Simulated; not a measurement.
# Al3Tb2Ge2Ni, r2SCAN: a self-consistent calculation at fixed positions

Program: an electronic-structure code (development build), plane waves with its own PAW datasets. The cell is a crystal's, with a point defect. It was generated, and needn't be a real material.

## Input

Lengths are in Å, energies in eV and positions fractional. Keys for the starting density, mixing and convergence are left out.

```yaml
crystal:
  lattice:
    - [0.014584, 4.24825, -0.03851]
    - [4.209898, 0.014584, -0.060025]
    - [2.252654, 2.2215, -9.841639]
  atoms:
    - { symbol: Al, position: [0.53432, 0.098247, 0.893279] }
    - { symbol: Al, position: [0.867773, 0.454202, 0.140003] }
    - { symbol: Al, position: [0.438685, 0.933835, 0.13563] }
    - { symbol: Tb, position: [0.135029, 0.192688, 0.637526] }
    - { symbol: Tb, position: [0.802138, 0.794819, 0.361125] }
    - { symbol: Ge, position: [0.388551, 0.263145, 0.316366] }
    - { symbol: Ge, position: [0.725781, 0.585793, 0.663049] }
    - { symbol: Ni, position: [0.075114, 0.009807, 0.995385] }
kpoints:
  mp_grid: { grid: [4, 5, 2], shift: [0.5, 0.0, 0.5] }
magnetization:
  spin_polarized: false
scf:
  occupations: { method: fermi_dirac }
hamiltonian:
  pseudopotentials: { kind: paw }
  xc: r2scan
basis:
  ecutwfc: 500
```

## Result

- Free energy: -35975.6826 eV per cell, -4496.9603 eV per atom (its zero depends on the PAW datasets)
- Energy extrapolated to zero smearing: -35975.5450 eV per cell
- Valence electrons: 93
- k-points at the start of the run: 20
- Spin: not polarised

Electrons near each atom are the smooth valence density's integral over a sphere (radii in Å: Al 1.40, Tb 1.40, Ge 1.40, Ni 1.38). The spheres may overlap, only waves up to 11 Å⁻¹ are summed, and the values aren't ionic charges.

| Atom | Electrons |
|---|---|
| Al 1 | 2.47 |
| Al 2 | 2.14 |
| Al 3 | 2.34 |
| Tb 4 | 16.87 |
| Tb 5 | 16.90 |
| Ge 6 | 13.22 |
| Ge 7 | 13.14 |
| Ni 8 | 17.90 |

Long-wave Fourier components of the smooth valence density, as its integral over the cell times exp(-iG·r), in electrons:

| h k l | d, Å | Re | Im |
|---|---|---|---|
| 0 0 1 | 9.788 | -12.7 | -2.67 |
| 0 0 2 | 4.894 | -2.65 | -2.50 |
| 1 0 1 | 4.167 | 10.6 | -1.25 |
| 0 1 1 | 4.139 | 21.8 | -5.66 |
| 1 0 0 | 4.136 | 15.8 | 0.37 |
| 0 1 0 | 4.091 | 14.6 | -6.53 |
| 1 0 2 | 3.590 | 10.2 | -16.6 |
| 0 1 2 | 3.584 | 7.41 | 11.4 |
| 1 0 -1 | 3.531 | 6.17 | -20.2 |
| 0 1 -1 | 3.492 | 10.2 | 5.63 |
| 0 0 3 | 3.263 | 53.8 | 5.48 |
| 1 1 1 | 2.999 | 52.0 | 2.33 |
| 1 -1 0 | 2.980 | 46.2 | -16.8 |
| 0 1 3 | 2.908 | 24.4 | -3.58 |

This state isn't known to be the ground state.
